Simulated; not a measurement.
# Ba3Sb3Li3, r2SCAN: a self-consistent calculation at fixed positions

Program: an electronic-structure code (development build), plane waves with its own PAW datasets. The cell is a known structure type with other elements put in, then strained and with its atoms displaced. It was generated, and needn't be a real material.

## Input

Lengths are in Å, energies in eV and positions fractional. Keys for the starting density, mixing and convergence are left out.

```yaml
crystal:
  lattice:
    - [4.338313, 7.008896, -0.137862]
    - [-4.072349, 6.855341, 0.026425]
    - [-0.097356, -0.038127, 4.741448]
  atoms:
    - { symbol: Ba, position: [0.417766, 0.585705, 0.010805] }
    - { symbol: Ba, position: [0.578549, 0.002898, 0.003889] }
    - { symbol: Ba, position: [0.001738, 0.429463, 0.988712] }
    - { symbol: Sb, position: [0.008543, 0.992874, 0.003477] }
    - { symbol: Li, position: [0.23776, 0.991228, 0.492139] }
    - { symbol: Li, position: [0.001994, 0.758909, 0.496898] }
    - { symbol: Li, position: [0.764467, 0.233932, 0.494187] }
    - { symbol: Sb, position: [0.662621, 0.6703, 0.492535] }
    - { symbol: Sb, position: [0.336793, 0.333699, 0.517396] }
kpoints:
  mp_grid: { grid: [3, 3, 4], shift: [0.0, 0.5, 0.5] }
magnetization:
  spin_polarized: false
scf:
  occupations: { method: fermi_dirac }
  lower_state_search: "off"
hamiltonian:
  pseudopotentials: { kind: paw }
  xc: r2scan
basis:
  ecutwfc: 500
```

## Result

- Free energy: -38015.5807 eV per cell, -4223.9534 eV per atom (its zero depends on the PAW datasets)
- Energy extrapolated to zero smearing: -38015.5806 eV per cell
- Valence electrons: 84
- k-points at the start of the run: 18
- Spin: not polarised

Electrons near each atom are the smooth valence density's integral over a sphere (radii in Å: Ba 1.40, Sb 1.40, Li 1.40). The spheres may overlap, only waves up to 11 Å⁻¹ are summed, and the values aren't ionic charges.

| Atom | Electrons |
|---|---|
| Ba 1 | 7.41 |
| Ba 2 | 7.40 |
| Ba 3 | 7.38 |
| Sb 4 | 13.18 |
| Li 5 | 2.47 |
| Li 6 | 2.48 |
| Li 7 | 2.43 |
| Sb 8 | 13.27 |
| Sb 9 | 13.27 |

Long-wave Fourier components of the smooth valence density, as the integral over the cell of the density times exp(-iG·r), in electrons:

| h k l | d, Å | Re | Im |
|---|---|---|---|
| 1 0 0 | 7.304 | -3.57 | -1.06 |
| 0 1 0 | 7.069 | -2.84 | 1.47 |
| 1 1 0 | 6.928 | -2.74 | 0.45 |
| 0 0 1 | 4.738 | -0.46 | 0.11 |
| 1 -1 0 | 4.201 | 25.1 | 4.97 |
| 2 1 0 | 4.112 | 25.2 | -6.34 |
| 1 0 -1 | 4.054 | 14.9 | -0.88 |
| 1 2 0 | 3.986 | 26.1 | 5.32 |
| 0 1 1 | 3.983 | 17.2 | -0.35 |
| 1 1 -1 | 3.939 | 16.5 | 1.26 |
| 1 0 1 | 3.901 | 17.1 | -0.61 |
| 0 1 -1 | 3.890 | 13.4 | 1.37 |
| 1 1 1 | 3.884 | 13.6 | -1.14 |
| 2 0 0 | 3.652 | 8.37 | -1.12 |

This state isn't known to be the ground state.
